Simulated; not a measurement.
# In3SnNi2S8, r2SCAN: a self-consistent calculation at fixed positions

Program: an electronic-structure code (development build), plane waves with its own PAW datasets. The cell is a crystal's, with a point defect. It was generated, and needn't be a real material.

## Input

Lengths are in Å, energies in eV and positions fractional. Keys for the starting density, mixing and convergence are left out.

```yaml
crystal:
  lattice:
    - [-0.146568, 4.872904, 5.171203]
    - [5.159781, -0.210726, 5.235361]
    - [5.046548, 4.823829, -0.097493]
  atoms:
    - { symbol: In, position: [0.65275, 0.595556, 0.617062] }
    - { symbol: In, position: [0.125876, 0.617306, 0.60411] }
    - { symbol: Sn, position: [0.627657, 0.54582, 0.148817] }
    - { symbol: In, position: [0.592062, 0.148036, 0.619705] }
    - { symbol: Ni, position: [0.011818, 0.963712, 0.012109] }
    - { symbol: Ni, position: [0.270008, 0.270186, 0.237978] }
    - { symbol: S, position: [0.344836, 0.421081, 0.385457] }
    - { symbol: S, position: [0.419086, 0.886787, 0.788436] }
    - { symbol: S, position: [0.394008, 0.366808, 0.793723] }
    - { symbol: S, position: [0.869153, 0.377202, 0.878117] }
    - { symbol: S, position: [0.789675, 0.391794, 0.373498] }
    - { symbol: S, position: [0.834579, 0.903937, 0.854164] }
    - { symbol: S, position: [0.369056, 0.876583, 0.347368] }
    - { symbol: S, position: [0.885199, 0.869385, 0.387178] }
kpoints:
  mp_grid: { grid: [3, 3, 3], shift: [0.0, 0.5, 0.5] }
magnetization:
  spin_polarized: false
scf:
  occupations: { method: fermi_dirac }
  lower_state_search: "off"
hamiltonian:
  pseudopotentials: { kind: paw }
  xc: r2scan
basis:
  ecutwfc: 500
```

## Result

- Free energy: -41806.0428 eV per cell, -2986.1459 eV per atom (its zero depends on the PAW datasets)
- Energy extrapolated to zero smearing: -41805.8338 eV per cell
- Valence electrons: 137
- k-points at the start of the run: 14
- Spin: not polarised

Electrons near each atom are the smooth valence density's integral over a sphere (radii in Å: In 1.40, Sn 1.40, Ni 1.38, S 1.32). The spheres may overlap, only waves up to 11 Å⁻¹ are summed, and the values aren't ionic charges.

| Atom | Electrons |
|---|---|
| In 1 | 11.68 |
| In 2 | 12.00 |
| Sn 3 | 13.04 |
| In 4 | 12.32 |
| Ni 5 | 17.43 |
| Ni 6 | 17.31 |
| S 7 | 6.01 |
| S 8 | 5.47 |
| S 9 | 5.89 |
| S 10 | 5.59 |
| S 11 | 6.17 |
| S 12 | 5.40 |
| S 13 | 5.31 |
| S 14 | 5.56 |

Long-wave Fourier components of the smooth valence density, as its integral over the cell times exp(-iG·r), in electrons:

| h k l | d, Å | Re | Im |
|---|---|---|---|
| 0 1 0 | 6.068 | -8.00 | -3.88 |
| 1 0 0 | 5.965 | -5.06 | 0.62 |
| 0 0 1 | 5.884 | -4.60 | -2.99 |
| 1 1 1 | 5.736 | 4.30 | -7.11 |
| 1 1 0 | 5.250 | 5.66 | 7.71 |
| 0 1 1 | 5.171 | 4.50 | 3.67 |
| 1 0 1 | 4.947 | 2.86 | 0.04 |
| 1 0 -1 | 3.698 | 30.5 | 0.52 |
| 1 -1 0 | 3.670 | 28.3 | -14.3 |
| 1 2 1 | 3.670 | 25.6 | 11.1 |
| 0 1 -1 | 3.659 | 29.2 | -4.69 |
| 2 1 1 | 3.544 | 29.9 | -2.02 |
| 1 1 2 | 3.486 | 28.4 | 1.99 |
| 1 2 0 | 3.182 | 19.6 | 30.1 |

This state isn't known to be the ground state.
